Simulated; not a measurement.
# Ba3Zn2As4, r2SCAN: a self-consistent calculation at fixed positions

Program: an electronic-structure code (development build), plane waves with its own PAW datasets. The cell is a crystal's, with a point defect. It was generated, and needn't be a real material.

## Input

Lengths are in Å, energies in eV and positions fractional. Keys for the starting density, mixing and convergence are left out.

```yaml
crystal:
  lattice:
    - [0.015163, 4.394875, -0.069848]
    - [8.268854, -2.16892, -0.019577]
    - [2.822001, 0.112761, -6.49767]
  atoms:
    - { symbol: Ba, position: [0.185196, 0.313645, 0.42456] }
    - { symbol: Ba, position: [0.784894, 0.677297, 0.595571] }
    - { symbol: Ba, position: [0.005185, 0.983666, 0.008694] }
    - { symbol: Zn, position: [0.358688, 0.658262, 0.957624] }
    - { symbol: As, position: [0.687505, 0.35726, 0.082115] }
    - { symbol: As, position: [0.200596, 0.372895, 0.852288] }
    - { symbol: As, position: [0.704178, 0.571321, 0.209669] }
    - { symbol: As, position: [0.526501, 0.002339, 0.671592] }
    - { symbol: Zn, position: [0.492022, 0.032765, 0.284134] }
kpoints:
  mp_grid: { grid: [4, 3, 3], shift: [0.0, 0.0, 0.5] }
magnetization:
  spin_polarized: false
scf:
  occupations: { method: fermi_dirac }
  lower_state_search: "off"
hamiltonian:
  pseudopotentials: { kind: paw }
  xc: r2scan
basis:
  ecutwfc: 500
```

## Result

- Free energy: -44006.7585 eV per cell, -4889.6398 eV per atom (its zero depends on the PAW datasets)
- Energy extrapolated to zero smearing: -44006.6991 eV per cell
- Valence electrons: 114
- k-points at the start of the run: 19
- Spin: not polarised

Electrons near each atom are the smooth valence density's integral over a sphere (radii in Å: Ba 1.40, Zn 1.40, As 1.40). The spheres may overlap, only waves up to 11 Å⁻¹ are summed, and the values aren't ionic charges.

| Atom | Electrons |
|---|---|
| Ba 1 | 7.53 |
| Ba 2 | 7.40 |
| Ba 3 | 7.47 |
| Zn 4 | 11.22 |
| As 5 | 14.25 |
| As 6 | 14.11 |
| As 7 | 14.46 |
| As 8 | 14.08 |
| Zn 9 | 11.29 |

Long-wave Fourier components of the smooth valence density, as its integral over the cell times exp(-iG·r), in electrons:

| h k l | d, Å | Re | Im |
|---|---|---|---|
| 0 1 0 | 7.570 | -10.7 | -7.33 |
| 0 0 1 | 6.476 | 19.7 | -4.32 |
| 0 1 1 | 6.351 | -20.7 | 4.74 |
| 1 -1 0 | 4.226 | -3.00 | -0.29 |
| 1 0 0 | 4.212 | -23.6 | 5.14 |
| 0 1 -1 | 4.160 | -16.3 | -9.22 |
| 0 2 1 | 4.060 | -10.7 | 2.65 |
| 1 0 1 | 3.787 | 21.2 | 2.80 |
| 0 2 0 | 3.785 | 19.3 | 1.66 |
| 1 -1 -1 | 3.681 | 27.7 | 4.16 |
| 0 1 2 | 3.539 | -2.00 | -3.55 |
| 1 -1 1 | 3.413 | -19.9 | 0.50 |
| 1 1 1 | 3.361 | 14.0 | -13.5 |
| 1 -2 0 | 3.324 | -23.5 | -3.15 |

This state isn't known to be the ground state.
